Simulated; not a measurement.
# EuS2Rb, a composed functional: a self-consistent calculation at fixed positions

Program: an electronic-structure code (development build), plane waves with its own PAW datasets. The cell is strained, with displaced atoms. It was generated, and needn't be a real material.

## Input

Lengths are in Å, energies in eV and positions fractional. Keys for the starting density, mixing and convergence are left out.

```yaml
crystal:
  lattice:
    - [2.047593, 3.590298, -0.022654]
    - [-2.054761, 3.594436, -0.032251]
    - [-2.034624, 1.140901, 7.674977]
  atoms:
    - { symbol: Eu, position: [0.53349, 0.059388, 0.479648] }
    - { symbol: S, position: [0.270469, 0.523045, 0.680027] }
    - { symbol: S, position: [0.87706, 0.403671, 0.281187] }
    - { symbol: Rb, position: [0.969365, 0.009782, 0.000933] }
kpoints:
  mp_grid: { grid: [5, 5, 3], shift: [0.5, 0.5, 0.5] }
magnetization:
  spin_polarized: false
scf:
  occupations: { method: fermi_dirac }
  lower_state_search: "off"
hamiltonian:
  pseudopotentials: { kind: paw }
  xc:
    exchange: { pbe: { weight: 1.0, kappa: 0.469, mu: 0.2796 } }
    correlation: pbe
basis:
  ecutwfc: 420
```

## Result

- Free energy: -13915.6893 eV per cell, -3478.9223 eV per atom (its zero depends on the PAW datasets)
- Energy extrapolated to zero smearing: -13915.2911 eV per cell
- Valence electrons: 38
- k-points at the start of the run: 38
- Spin: not polarised

Electrons near each atom are the smooth valence density's integral over a sphere (radii in Å: Eu 1.40, S 1.32, Rb 1.40). The spheres may overlap, only waves up to 11 Å⁻¹ are summed, and the values aren't ionic charges.

| Atom | Electrons |
|---|---|
| Eu 1 | 14.74 |
| S 2 | 5.32 |
| S 3 | 5.38 |
| Rb 4 | 7.48 |

Long-wave Fourier components of the smooth valence density, as its integral over the cell times exp(-iG·r), in electrons:

| h k l | d, Å | Re | Im |
|---|---|---|---|
| 0 0 1 | 7.688 | -10.7 | -2.38 |
| 0 0 2 | 3.844 | 10.6 | 1.39 |
| 1 1 0 | 3.558 | -3.85 | 6.63 |
| 0 1 1 | 3.517 | -5.90 | 2.21 |
| 1 0 0 | 3.516 | -3.65 | 2.21 |
| 0 1 0 | 3.417 | 8.82 | -5.63 |
| 1 1 1 | 3.415 | 8.10 | -3.39 |
| 1 0 -1 | 3.405 | 9.33 | 1.07 |
| 1 1 -1 | 3.070 | 16.6 | -7.65 |
| 1 0 1 | 3.024 | 17.8 | -1.46 |
| 0 1 2 | 3.017 | 18.4 | 1.00 |
| 0 1 -1 | 2.837 | -1.07 | 4.54 |
| 1 0 -2 | 2.823 | -3.26 | 3.89 |
| 1 1 2 | 2.813 | -2.09 | 3.45 |

This state isn't known to be the ground state.
